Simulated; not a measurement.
# Hg2Er2, PBE +U: a self-consistent calculation at fixed positions

Program: an electronic-structure code (development build), plane waves with its own PAW datasets. The cell is a known structure type with other elements put in, at an estimated volume. It was generated, and needn't be a real material.

## Input

Lengths are in Å, energies in eV and positions fractional. Keys for the starting density, mixing and convergence are left out.

```yaml
crystal:
  lattice:
    - [3.68786621, 0.0, 3.68786621]
    - [0.0, 3.68786621, 0.0]
    - [3.68786621, 0.0, -3.68786621]
  atoms:
    - { symbol: Hg, position: [0.0, 0.0, 0.0], spin: 0.0 }
    - { symbol: Hg, position: [0.5, 0.0, 0.5], spin: 0.0 }
    - { symbol: Er, position: [0.0, 0.5, 0.5], spin: 3.0 }
    - { symbol: Er, position: [0.5, 0.5, 0.0], spin: -3.0 }
kpoints:
  mp_grid: { grid: [4, 5, 4], shift: [0.5, 0.5, 0.5] }
magnetization:
  spin_polarized: true
scf:
  occupations: { method: cold, width: 0.0315 }
hamiltonian:
  pseudopotentials: { kind: paw }
  xc: pbe
  hubbard:
    projectors: all-electron-ortho-atomic
    sites: [{ species: Er, l: f, u_eff: 7.36 }]
basis:
  ecutwfc: 420
```

## Result

- Free energy: -51801.8090 eV per cell, -12950.4523 eV per atom (its zero depends on the PAW datasets)
- Energy extrapolated to zero smearing: -51801.8090 eV per cell
- Valence electrons: 84
- k-points at the start of the run: 40 (the crystal's symmetry wasn't imposed)
- Spin: collinear
- Total spin moment of the cell: about 0.0 μB

Electrons near each atom are the smooth valence density's integral over a sphere (radii in Å: Hg 1.40, Er 1.40). The spheres may overlap, only waves up to 11 Å⁻¹ are summed, and the values aren't ionic charges. The spin moments are the program's own, from other spheres that don't overlap.

| Atom | Electrons | Spin moment, μB |
|---|---|---|
| Hg 1 | 18.68 | 0.00 |
| Hg 2 | 18.68 | 0.00 |
| Er 3 | 20.09 | 2.04 |
| Er 4 | 20.09 | -2.04 |

Long-wave Fourier components of the smooth valence density, as its integral over the cell times exp(-iG·r), in electrons:

| h k l | d, Å | Re | Im |
|---|---|---|---|
| 1 0 -1 | 3.688 | -3.82 | 0.00 |
| 0 1 0 | 3.688 | -3.83 | 0.00 |
| 1 0 1 | 3.688 | -3.82 | 0.00 |
| 0 0 2 | 2.608 | 48.4 | 0.00 |
| 1 1 1 | 2.608 | 48.4 | 0.00 |
| 1 1 -1 | 2.608 | 48.4 | 0.00 |
| 1 -1 1 | 2.608 | 48.4 | 0.00 |
| 1 -1 -1 | 2.608 | 48.4 | 0.00 |
| 2 0 0 | 2.608 | 48.4 | 0.00 |
| 0 1 2 | 2.129 | -5.43 | 0.00 |
| 0 1 -2 | 2.129 | -5.43 | 0.00 |
| 2 1 0 | 2.129 | -5.43 | 0.00 |
| 2 -1 0 | 2.129 | -5.43 | 0.00 |
| 1 1 2 | 1.971 | -0.03 | 0.00 |

This state isn't known to be the ground state. An open f shell has many self-consistent states, and a run often ends in a higher one.
